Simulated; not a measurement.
# O, r2SCAN: a self-consistent calculation at fixed positions

Program: an electronic-structure code (development build), plane waves with its own PAW datasets. The system is an isolated atom, molecule or cluster in a periodic box.

## Input

Lengths are in Å, energies in eV and positions fractional. Keys for the starting density, mixing and convergence are left out.

```yaml
crystal:
  lattice:
    - [7.337592, 0.0, 0.0]
    - [0.0, 7.723959, 0.0]
    - [0.0, 0.0, 8.030998]
  atoms:
    - { symbol: O, position: [0.5, 0.5, 0.5], spin: 2.0 }
kpoints:
  mp_grid: { grid: [1, 1, 1], shift: [0.0, 0.0, 0.0] }
magnetization:
  spin_polarized: true
scf:
  occupations: { method: methfessel_paxton, width: 0.1419 }
hamiltonian:
  pseudopotentials: { kind: paw }
  xc: r2scan
basis:
  ecutwfc: 500
```

## Result

- Free energy: -563.1421 eV per cell, -563.1421 eV per atom (its zero depends on the PAW datasets)
- Energy extrapolated to zero smearing: -563.1421 eV per cell
- Valence electrons: 6
- k-points at the start of the run: 1 (the crystal's symmetry wasn't imposed)
- Spin: collinear
- Total spin moment of the cell: about 2.0 μB

Electrons near each atom are the smooth valence density's integral over a sphere (radii in Å: O 0.95). The spheres may overlap, only waves up to 11 Å⁻¹ are summed, and the values aren't ionic charges. The spin moments are the program's own, from other spheres that don't overlap.

| Atom | Electrons | Spin moment, μB |
|---|---|---|
| O 1 | 5.04 | 2.00 |

Long-wave Fourier components of the smooth valence density, as its integral over the cell times exp(-iG·r), in electrons:

| h k l | d, Å | Re | Im |
|---|---|---|---|
| 0 0 1 | 8.031 | -5.69 | 0.00 |
| 0 1 0 | 7.724 | -5.66 | 0.00 |
| 1 0 0 | 7.338 | -5.63 | 0.00 |
| 0 1 1 | 5.567 | 5.43 | 0.00 |
| 0 1 -1 | 5.567 | 5.33 | 0.00 |
| 1 0 1 | 5.417 | 5.30 | 0.00 |
| 1 0 -1 | 5.417 | 5.40 | 0.00 |
| 1 1 0 | 5.320 | 5.38 | 0.00 |
| 1 -1 0 | 5.320 | 5.27 | 0.00 |
| 1 1 1 | 4.435 | -5.11 | 0.00 |
| 1 1 -1 | 4.435 | -5.11 | 0.00 |
| 1 -1 1 | 4.435 | -4.92 | 0.00 |
| 1 -1 -1 | 4.435 | -5.10 | 0.00 |
| 0 0 2 | 4.016 | 4.88 | 0.00 |

This state isn't known to be the ground state.
